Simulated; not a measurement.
# O4PrClBi2, a composed functional: a self-consistent calculation at fixed positions

Program: an electronic-structure code (development build), plane waves with its own PAW datasets. The cell is a slab in vacuum. It was generated, and needn't be a real material.

## Input

Lengths are in Å, energies in eV and positions fractional. Keys for the starting density, mixing and convergence are left out.

```yaml
crystal:
  lattice:
    - [3.912062, 0.0, 0.0]
    - [-0.366005, -8.917212, 0.0]
    - [0.0, 0.0, 19.18809567]
  atoms:
    - { symbol: O, position: [0.481215, 0.828299, 0.44298299] }
    - { symbol: O, position: [0.915683, 0.847198, 0.55693482] }
    - { symbol: O, position: [0.469544, 0.151395, 0.45752237] }
    - { symbol: O, position: [0.947262, 0.170116, 0.55341362] }
    - { symbol: Pr, position: [0.9813, 0.028353, 0.44846372] }
    - { symbol: Cl, position: [0.999919, 0.495941, 0.45836976] }
    - { symbol: Bi, position: [0.43121, 0.702705, 0.55349509] }
    - { symbol: Bi, position: [0.429202, 0.313944, 0.55701701] }
kpoints:
  mp_grid: { grid: [5, 2, 1], shift: [0.5, 0.5, 0.0] }
magnetization:
  spin_polarized: false
scf:
  occupations: { method: fermi_dirac }
  lower_state_search: "off"
hamiltonian:
  pseudopotentials: { kind: paw }
  xc: { exchange: { rpbe: 0.53, slater: 0.47 }, correlation: lda }
efield:
  axis: 3
  dipole_correction: true
  amplitude: -0.181
basis:
  ecutwfc: 420
```

## Result

- Free energy: -34853.8011 eV per cell, -4356.7251 eV per atom (its zero depends on the PAW datasets)
- Energy extrapolated to zero smearing: -34853.5521 eV per cell
- Valence electrons: 74
- k-points at the start of the run: 5
- Spin: not polarised

Electrons near each atom are the smooth valence density's integral over a sphere (radii in Å: O 0.95, Pr 1.40, Cl 1.28, Bi 1.40). The spheres may overlap, only waves up to 11 Å⁻¹ are summed, and the values aren't ionic charges.

| Atom | Electrons |
|---|---|
| O 1 | 5.45 |
| O 2 | 5.50 |
| O 3 | 5.63 |
| O 4 | 5.55 |
| Pr 5 | 10.39 |
| Cl 6 | 6.11 |
| Bi 7 | 12.58 |
| Bi 8 | 12.58 |

Long-wave Fourier components of the smooth valence density, as the integral over the cell of the density times exp(-iG·r), in electrons:

| h k l | d, Å | Re | Im |
|---|---|---|---|
| 0 0 1 | 19.188 | -68.9 | 4.57 |
| 0 0 2 | 9.594 | 55.0 | -7.97 |
| 0 1 0 | 8.917 | 7.84 | -1.51 |
| 0 1 1 | 8.087 | -7.28 | -2.94 |
| 0 1 -1 | 8.087 | -7.39 | 5.97 |
| 0 1 2 | 6.532 | 5.89 | 6.45 |
| 0 1 -2 | 6.532 | 5.90 | -9.49 |
| 0 0 3 | 6.396 | -35.4 | 9.49 |
| 0 1 3 | 5.197 | -3.99 | -8.40 |
| 0 1 -3 | 5.197 | -3.52 | 11.5 |
| 0 0 4 | 4.797 | 14.5 | -9.07 |
| 0 2 0 | 4.459 | -12.7 | -1.00 |
| 0 2 1 | 4.343 | 10.1 | -7.93 |
| 0 2 -1 | 4.343 | 13.2 | 10.3 |

This state isn't known to be the ground state. Spin polarisation was switched off, and a magnetic state may lie much lower.
